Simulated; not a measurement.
# Be9O9, PBE +U: a self-consistent calculation at fixed positions

Program: an electronic-structure code (development build), plane waves with its own PAW datasets. The cell is a slab in vacuum. It was generated, and needn't be a real material.

## Input

Lengths are in Å, energies in eV and positions fractional. Keys for the starting density, mixing and convergence are left out.

```yaml
crystal:
  lattice:
    - [8.15590382, 0.0, 0.0]
    - [-4.07795191, 7.0632199, 0.0]
    - [0.0, 0.0, 12.0]
  atoms:
    - { symbol: Be, position: [0.016022295, 0.008011147, 0.5] }
    - { symbol: Be, position: [0.0, 0.333333333, 0.5] }
    - { symbol: Be, position: [0.0, 0.666666667, 0.5] }
    - { symbol: Be, position: [0.333333333, 0.0, 0.5] }
    - { symbol: Be, position: [0.333333333, 0.333333333, 0.5] }
    - { symbol: Be, position: [0.333333333, 0.666666667, 0.5] }
    - { symbol: Be, position: [0.658655519, 0.008011147, 0.5] }
    - { symbol: Be, position: [0.666666667, 0.333333333, 0.5] }
    - { symbol: Be, position: [0.658655519, 0.650644372, 0.5] }
    - { symbol: O, position: [0.111111111, 0.222222222, 0.5] }
    - { symbol: O, position: [0.111111111, 0.555555556, 0.5] }
    - { symbol: O, position: [0.111111111, 0.888888889, 0.5] }
    - { symbol: O, position: [0.444444444, 0.222222222, 0.5] }
    - { symbol: O, position: [0.444444444, 0.555555556, 0.5] }
    - { symbol: O, position: [0.444444444, 0.888888889, 0.5] }
    - { symbol: O, position: [0.777777778, 0.222222222, 0.5] }
    - { symbol: O, position: [0.777777778, 0.555555556, 0.5] }
    - { symbol: O, position: [0.777777778, 0.888888889, 0.5], spin: 1.0 }
kpoints:
  mp_grid: { grid: [3, 3, 1], shift: [0.0, 0.0, 0.0] }
magnetization:
  spin_polarized: true
scf:
  occupations: { method: gaussian, width: 0.0467 }
hamiltonian:
  pseudopotentials: { kind: paw }
  xc: pbe
  hubbard:
    projectors: all-electron-ortho-atomic
    sites: [{ species: O, l: p, u_eff: 7.28 }]
basis:
  ecutwfc: 420
total_charge: 1
```

## Result

- Free energy: -5949.4908 eV per cell, -330.5273 eV per atom (its zero depends on the PAW datasets)
- Energy extrapolated to zero smearing: -5949.4908 eV per cell
- Valence electrons: 71
- k-points at the start of the run: 3
- Spin: collinear
- Total spin moment of the cell: about 1.0 μB

Electrons near each atom are the smooth valence density's integral over a sphere (radii in Å: Be 1.31, O 0.95). The spheres may overlap, only waves up to 11 Å⁻¹ are summed, and the values aren't ionic charges. The spin moments are the program's own, from other spheres that don't overlap.

| Atom | Electrons | Spin moment, μB |
|---|---|---|
| Be 1 | 4.36 | 0.00 |
| Be 2 | 4.30 | 0.00 |
| Be 3 | 4.30 | 0.00 |
| Be 4 | 4.30 | 0.00 |
| Be 5 | 4.30 | 0.00 |
| Be 6 | 4.30 | 0.00 |
| Be 7 | 4.36 | 0.00 |
| Be 8 | 4.30 | 0.00 |
| Be 9 | 4.36 | 0.00 |
| O 10 | 5.98 | 0.00 |
| O 11 | 5.96 | 0.00 |
| O 12 | 5.98 | 0.00 |
| O 13 | 5.96 | 0.00 |
| O 14 | 5.98 | 0.00 |
| O 15 | 5.98 | 0.00 |
| O 16 | 5.98 | 0.00 |
| O 17 | 5.98 | 0.00 |
| O 18 | 5.56 | 0.69 |

Long-wave Fourier components of the smooth valence density, as its integral over the cell times exp(-iG·r), in electrons:

| h k l | d, Å | Re | Im |
|---|---|---|---|
| 0 0 1 | 12.000 | -68.9 | 0.00 |
| 0 1 0 | 7.063 | -0.47 | -0.50 |
| 1 0 0 | 7.063 | -0.19 | -0.66 |
| 1 -1 0 | 7.063 | -0.47 | -0.50 |
| 0 1 1 | 6.087 | 0.43 | 0.46 |
| 0 1 -1 | 6.087 | 0.43 | 0.46 |
| 1 0 1 | 6.087 | 0.18 | 0.60 |
| 1 0 -1 | 6.087 | 0.18 | 0.60 |
| 1 -1 1 | 6.087 | 0.43 | 0.46 |
| 1 -1 -1 | 6.087 | 0.43 | 0.46 |
| 0 0 2 | 6.000 | 63.3 | 0.00 |
| 0 1 2 | 4.573 | -0.32 | -0.35 |
| 0 1 -2 | 4.573 | -0.32 | -0.35 |
| 1 0 2 | 4.573 | -0.14 | -0.46 |

This state isn't known to be the ground state.
